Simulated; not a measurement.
# LuS2Na, a composed functional: a self-consistent calculation at fixed positions

Program: an electronic-structure code (development build), plane waves with its own PAW datasets. The cell is strained, with displaced atoms. It was generated, and needn't be a real material.

## Input

Lengths are in Å, energies in eV and positions fractional. Keys for the starting density, mixing and convergence are left out.

```yaml
crystal:
  lattice:
    - [2.003819, 3.364932, -0.03218]
    - [-1.975455, 3.348556, -0.005999]
    - [-0.053693, -2.275073, 6.616719]
  atoms:
    - { symbol: Lu, position: [0.971784, 0.055182, 0.970626] }
    - { symbol: S, position: [0.219855, 0.215511, 0.771399] }
    - { symbol: S, position: [0.714955, 0.762259, 0.238855] }
    - { symbol: Na, position: [0.522102, 0.480118, 0.534532] }
kpoints:
  mp_grid: { grid: [3, 3, 2], shift: [0, 0, 0] }
magnetization:
  spin_polarized: false
scf:
  occupations: { method: methfessel_paxton, width: 0.2659 }
hamiltonian:
  pseudopotentials: { kind: paw }
  xc: { preset: r2scan0, exx: 0.32 }
basis:
  ecutwfc: 500
```

## Result

The hybrid ran on the mesh above. Its free energy and density were then corrected to a 5×5×3 mesh, by adding the change that an r2SCAN run showed between the two meshes.

- Free energy: -18044.5602 eV per cell, -4511.1401 eV per atom (its zero depends on the PAW datasets)
- Valence electrons: 46
- k-points at the start of the run: 10
- Spin: not polarised

Electrons near each atom are the smooth valence density's integral over a sphere (radii in Å: Lu 1.40, S 1.32, Na 1.40). The spheres may overlap, only waves up to 11 Å⁻¹ are summed, and the values aren't ionic charges.

| Atom | Electrons |
|---|---|
| Lu 1 | 22.91 |
| S 2 | 5.63 |
| S 3 | 5.33 |
| Na 4 | 8.30 |

Long-wave Fourier components of the smooth valence density, as its integral over the cell times exp(-iG·r), in electrons:

| h k l | d, Å | Re | Im |
|---|---|---|---|
| 0 0 1 | 6.603 | 15.2 | 5.73 |
| 1 0 0 | 3.375 | 11.0 | 4.13 |
| 0 1 0 | 3.364 | 11.2 | -7.05 |
| 1 1 -1 | 3.316 | 8.70 | -8.10 |
| 0 0 2 | 3.302 | 17.0 | 4.02 |
| 1 0 -1 | 3.263 | 18.8 | -1.08 |
| 0 1 -1 | 3.219 | 16.0 | -7.39 |
| 1 1 0 | 3.168 | 18.6 | -4.75 |
| 0 1 1 | 2.816 | 27.6 | -3.04 |
| 1 0 1 | 2.800 | 26.1 | 4.42 |
| 1 1 -2 | 2.793 | 24.1 | -4.27 |
| 1 0 -2 | 2.618 | 8.62 | -5.03 |
| 0 1 -2 | 2.578 | 5.06 | -13.7 |
| 1 1 1 | 2.547 | 9.55 | 1.59 |

This state isn't known to be the ground state.
